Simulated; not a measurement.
# Ag3Lu3Ge3, PBEsol: a self-consistent calculation at fixed positions

Program: an electronic-structure code (development build), plane waves with its own PAW datasets. The cell is a known structure type with other elements put in, at an estimated volume. It was generated, and needn't be a real material.

## Input

Lengths are in Å, energies in eV and positions fractional. Keys for the starting density, mixing and convergence are left out.

```yaml
crystal:
  lattice:
    - [3.536377, 6.125179, 0.0]
    - [-3.536377, 6.125179, 0.0]
    - [0.0, 0.0, 4.181415]
  atoms:
    - { symbol: Ag, position: [0.3333, 0.3334, 0.5] }
    - { symbol: Ag, position: [0.6667, 0.6666, 0.5] }
    - { symbol: Ag, position: [0.0, 0.0, 0.0] }
    - { symbol: Lu, position: [0.5845, 0.4155, 0.0] }
    - { symbol: Lu, position: [0.4155, 0.0, 0.0] }
    - { symbol: Lu, position: [0.0, 0.5845, 0.0] }
    - { symbol: Ge, position: [0.2471, 0.7529, 0.5] }
    - { symbol: Ge, position: [0.7529, 0.0, 0.5] }
    - { symbol: Ge, position: [0.0, 0.2471, 0.5] }
kpoints:
  mp_grid: { grid: [3, 3, 4], shift: [0.0, 0.0, 0.5] }
magnetization:
  spin_polarized: false
scf:
  occupations: { method: fermi_dirac }
  lower_state_search: "off"
hamiltonian:
  pseudopotentials: { kind: paw }
  xc: pbesol
basis:
  ecutwfc: 420
```

## Result

- Free energy: -79165.3799 eV per cell, -8796.1533 eV per atom (its zero depends on the PAW datasets)
- Energy extrapolated to zero smearing: -79165.3106 eV per cell
- Valence electrons: 174
- k-points at the start of the run: 8
- Spin: not polarised

Electrons near each atom are the smooth valence density's integral over a sphere (radii in Å: Ag 1.40, Lu 1.40, Ge 1.40). The spheres may overlap, only waves up to 11 Å⁻¹ are summed, and the values aren't ionic charges.

| Atom | Electrons |
|---|---|
| Ag 1 | 18.31 |
| Ag 2 | 18.31 |
| Ag 3 | 18.27 |
| Lu 4 | 22.83 |
| Lu 5 | 22.83 |
| Lu 6 | 22.83 |
| Ge 7 | 12.94 |
| Ge 8 | 12.94 |
| Ge 9 | 12.94 |

Long-wave Fourier components of the smooth valence density, as its integral over the cell times exp(-iG·r), in electrons:

| h k l | d, Å | Re | Im |
|---|---|---|---|
| 0 1 0 | 6.125 | -3.22 | 0.00 |
| 1 0 0 | 6.125 | -3.20 | 0.00 |
| 1 1 0 | 6.125 | -3.20 | 0.00 |
| 0 0 1 | 4.181 | 11.1 | 0.00 |
| 1 2 0 | 3.536 | 8.80 | -14.5 |
| 1 -1 0 | 3.536 | 8.80 | -14.5 |
| 2 1 0 | 3.536 | 8.80 | 14.5 |
| 0 1 1 | 3.453 | 3.44 | 0.00 |
| 0 1 -1 | 3.453 | 3.44 | 0.00 |
| 1 0 1 | 3.453 | 3.43 | 0.00 |
| 1 0 -1 | 3.453 | 3.43 | 0.00 |
| 1 1 1 | 3.453 | 3.43 | 0.00 |
| 1 1 -1 | 3.453 | 3.43 | 0.00 |
| 0 2 0 | 3.063 | 24.4 | 0.00 |

This state isn't known to be the ground state.
